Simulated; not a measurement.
# ZnS, a composed functional: a self-consistent calculation at fixed positions

Program: an electronic-structure code (development build), plane waves with its own PAW datasets. The cell matches entry 1100043 of the Crystallography Open Database, at 1.007 times its volume per atom.

## Input

Lengths are in Å, energies in eV and positions fractional. Keys for the starting density, mixing and convergence are left out.

```yaml
crystal:
  lattice:
    - [0.0, 2.7137077, 2.7137077]
    - [2.7137077, 0.0, 2.7137077]
    - [2.7137077, 2.7137077, 0.0]
  atoms:
    - { symbol: Zn, position: [0.0, 0.0, 0.0] }
    - { symbol: S, position: [0.25, 0.25, 0.25] }
kpoints:
  mp_grid: { grid: [6, 6, 6], shift: [0.0, 0.0, 0.0] }
magnetization:
  spin_polarized: false
scf:
  occupations: { method: fermi_dirac }
  lower_state_search: "off"
hamiltonian:
  pseudopotentials: { kind: paw }
  xc:
    exchange: { pbe: { weight: 1.0, kappa: 0.663, mu: 0.2164 } }
    correlation: pbe
basis:
  ecutwfc: 420
```

## Result

- Free energy: -4217.3256 eV per cell, -2108.6628 eV per atom (its zero depends on the PAW datasets)
- Energy extrapolated to zero smearing: -4217.3256 eV per cell
- Valence electrons: 18
- k-points at the start of the run: 16
- Spin: not polarised

Electrons near each atom are the smooth valence density's integral over a sphere (radii in Å: Zn 1.40, S 1.32). The spheres may overlap, only waves up to 11 Å⁻¹ are summed, and the values aren't ionic charges.

| Atom | Electrons |
|---|---|
| Zn 1 | 11.42 |
| S 2 | 5.44 |

Long-wave Fourier components of the smooth valence density, as its integral over the cell times exp(-iG·r), in electrons:

| h k l | d, Å | Re | Im |
|---|---|---|---|
| 0 1 0 | 3.134 | 8.59 | -2.85 |
| 1 0 0 | 3.134 | 8.59 | -2.85 |
| 1 1 1 | 3.134 | 8.59 | 2.85 |
| 0 0 1 | 3.134 | 8.59 | -2.85 |
| 0 1 1 | 2.714 | 5.78 | 0.00 |
| 1 0 1 | 2.714 | 5.78 | 0.00 |
| 1 1 0 | 2.714 | 5.78 | 0.00 |
| 1 1 2 | 1.919 | 6.82 | 0.00 |
| 1 -1 0 | 1.919 | 6.82 | 0.00 |
| 1 2 1 | 1.919 | 6.82 | 0.00 |
| 2 1 1 | 1.919 | 6.82 | 0.00 |
| 0 1 -1 | 1.919 | 6.82 | 0.00 |
| 1 0 -1 | 1.919 | 6.82 | 0.00 |
| 1 2 2 | 1.636 | 5.30 | -0.13 |

This state isn't known to be the ground state.
